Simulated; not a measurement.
# O3Ta3N3, PBE: a self-consistent calculation at fixed positions

Program: an electronic-structure code (development build), plane waves with its own PAW datasets. The cell is strained, with displaced atoms. It was generated, and needn't be a real material.

## Input

Lengths are in Å, energies in eV and positions fractional. Keys for the starting density, mixing and convergence are left out.

```yaml
crystal:
  lattice:
    - [7.199541, 0.051919, 0.046176]
    - [-3.554807, 6.297431, 0.004557]
    - [0.02552, 0.017642, 4.011609]
  atoms:
    - { symbol: O, position: [0.994895, 0.0043, 0.548853] }
    - { symbol: Ta, position: [0.979026, 0.973186, 0.033629] }
    - { symbol: O, position: [0.332805, 0.660553, 0.497287] }
    - { symbol: O, position: [0.684096, 0.348945, 0.511297] }
    - { symbol: Ta, position: [0.326718, 0.663855, 0.011624] }
    - { symbol: Ta, position: [0.669194, 0.335996, 0.013566] }
    - { symbol: "N", position: [0.499133, 0.999913, 0.997933] }
    - { symbol: "N", position: [0.510317, 0.51148, 0.967139] }
    - { symbol: "N", position: [0.011229, 0.510849, 0.010932] }
kpoints:
  mp_grid: { grid: [3, 3, 5], shift: [0.5, 0.0, 0.0] }
magnetization:
  spin_polarized: false
scf:
  occupations: { method: fermi_dirac }
  lower_state_search: "off"
hamiltonian:
  pseudopotentials: { kind: paw }
  xc: pbe
basis:
  ecutwfc: 420
```

## Result

- Free energy: -32648.5310 eV per cell, -3627.6146 eV per atom (its zero depends on the PAW datasets)
- Energy extrapolated to zero smearing: -32648.3751 eV per cell
- Valence electrons: 72
- k-points at the start of the run: 23
- Spin: not polarised

Electrons near each atom are the smooth valence density's integral over a sphere (radii in Å: O 0.95, Ta 1.40, N 1.02). The spheres may overlap, only waves up to 11 Å⁻¹ are summed, and the values aren't ionic charges.

| Atom | Electrons |
|---|---|
| O 1 | 5.66 |
| Ta 2 | 10.80 |
| O 3 | 5.66 |
| O 4 | 5.66 |
| Ta 5 | 11.48 |
| Ta 6 | 11.29 |
| N 7 | 4.62 |
| N 8 | 4.66 |
| N 9 | 4.70 |

Long-wave Fourier components of the smooth valence density, as its integral over the cell times exp(-iG·r), in electrons:

| h k l | d, Å | Re | Im |
|---|---|---|---|
| 0 1 0 | 6.323 | -5.96 | 2.48 |
| 1 0 0 | 6.295 | -3.85 | 1.65 |
| 1 -1 0 | 6.218 | -4.97 | -0.02 |
| 0 0 1 | 4.011 | 21.5 | -0.56 |
| 1 1 0 | 3.660 | 33.7 | 1.67 |
| 1 -2 0 | 3.615 | 33.7 | -0.93 |
| 2 -1 0 | 3.599 | 33.7 | 1.38 |
| 1 0 1 | 3.407 | -4.00 | -0.19 |
| 0 1 1 | 3.400 | -2.78 | 1.72 |
| 1 -1 1 | 3.381 | -3.78 | 0.68 |
| 0 1 -1 | 3.374 | -3.83 | 1.73 |
| 1 -1 -1 | 3.361 | -4.08 | -2.12 |
| 1 0 -1 | 3.359 | -3.46 | 1.03 |
| 0 2 0 | 3.161 | 11.8 | 1.13 |

This state isn't known to be the ground state.
